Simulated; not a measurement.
# CaF4, r2SCAN: a self-consistent calculation at fixed positions

Program: an electronic-structure code (development build), plane waves with its own PAW datasets. The system is an isolated atom, molecule or cluster in a periodic box.

## Input

Lengths are in Å, energies in eV and positions fractional. Keys for the starting density, mixing and convergence are left out.

```yaml
crystal:
  lattice:
    - [11.024951, 0.0, 0.0]
    - [0.0, 11.024951, 0.0]
    - [0.0, 0.0, 11.024951]
  atoms:
    - { symbol: Ca, position: [0.5, 0.5, 0.5] }
    - { symbol: F, position: [0.615567289, 0.615567289, 0.615567289] }
    - { symbol: F, position: [0.615567289, 0.384432711, 0.384432711] }
    - { symbol: F, position: [0.384432711, 0.615567289, 0.384432711] }
    - { symbol: F, position: [0.384432711, 0.384432711, 0.615567289] }
kpoints:
  mp_grid: { grid: [1, 1, 1], shift: [0.0, 0.0, 0.0] }
magnetization:
  spin_polarized: false
scf:
  occupations: { method: fermi_dirac, width: 0.0209 }
  lower_state_search: "off"
hamiltonian:
  pseudopotentials: { kind: paw }
  xc: r2scan
basis:
  ecutwfc: 500
```

## Result

- Free energy: -5056.4437 eV per cell, -1011.2887 eV per atom (its zero depends on the PAW datasets)
- Energy extrapolated to zero smearing: -5056.4013 eV per cell
- Valence electrons: 38
- k-points at the start of the run: 1
- Spin: not polarised

Electrons near each atom are the smooth valence density's integral over a sphere (radii in Å: Ca 1.40, F 0.96). The spheres may overlap, only waves up to 11 Å⁻¹ are summed, and the values aren't ionic charges.

| Atom | Electrons |
|---|---|
| Ca 1 | 8.52 |
| F 2 | 6.51 |
| F 3 | 6.51 |
| F 4 | 6.51 |
| F 5 | 6.51 |

Long-wave Fourier components of the smooth valence density, as its integral over the cell times exp(-iG·r), in electrons:

| h k l | d, Å | Re | Im |
|---|---|---|---|
| 0 0 1 | 11.025 | -29.8 | 0.00 |
| 0 1 0 | 11.025 | -29.8 | 0.00 |
| 1 0 0 | 11.025 | -29.8 | 0.00 |
| 0 1 1 | 7.796 | 23.8 | 0.00 |
| 0 1 -1 | 7.796 | 23.8 | 0.00 |
| 1 0 1 | 7.796 | 23.8 | 0.00 |
| 1 0 -1 | 7.796 | 23.8 | 0.00 |
| 1 1 0 | 7.796 | 23.8 | 0.00 |
| 1 -1 0 | 7.796 | 23.8 | 0.00 |
| 1 1 1 | 6.365 | -19.3 | -7.98 |
| 1 1 -1 | 6.365 | -19.3 | 7.98 |
| 1 -1 1 | 6.365 | -19.3 | 7.98 |
| 1 -1 -1 | 6.365 | -19.3 | -7.98 |
| 0 0 2 | 5.513 | 10.8 | 0.00 |

This state isn't known to be the ground state.
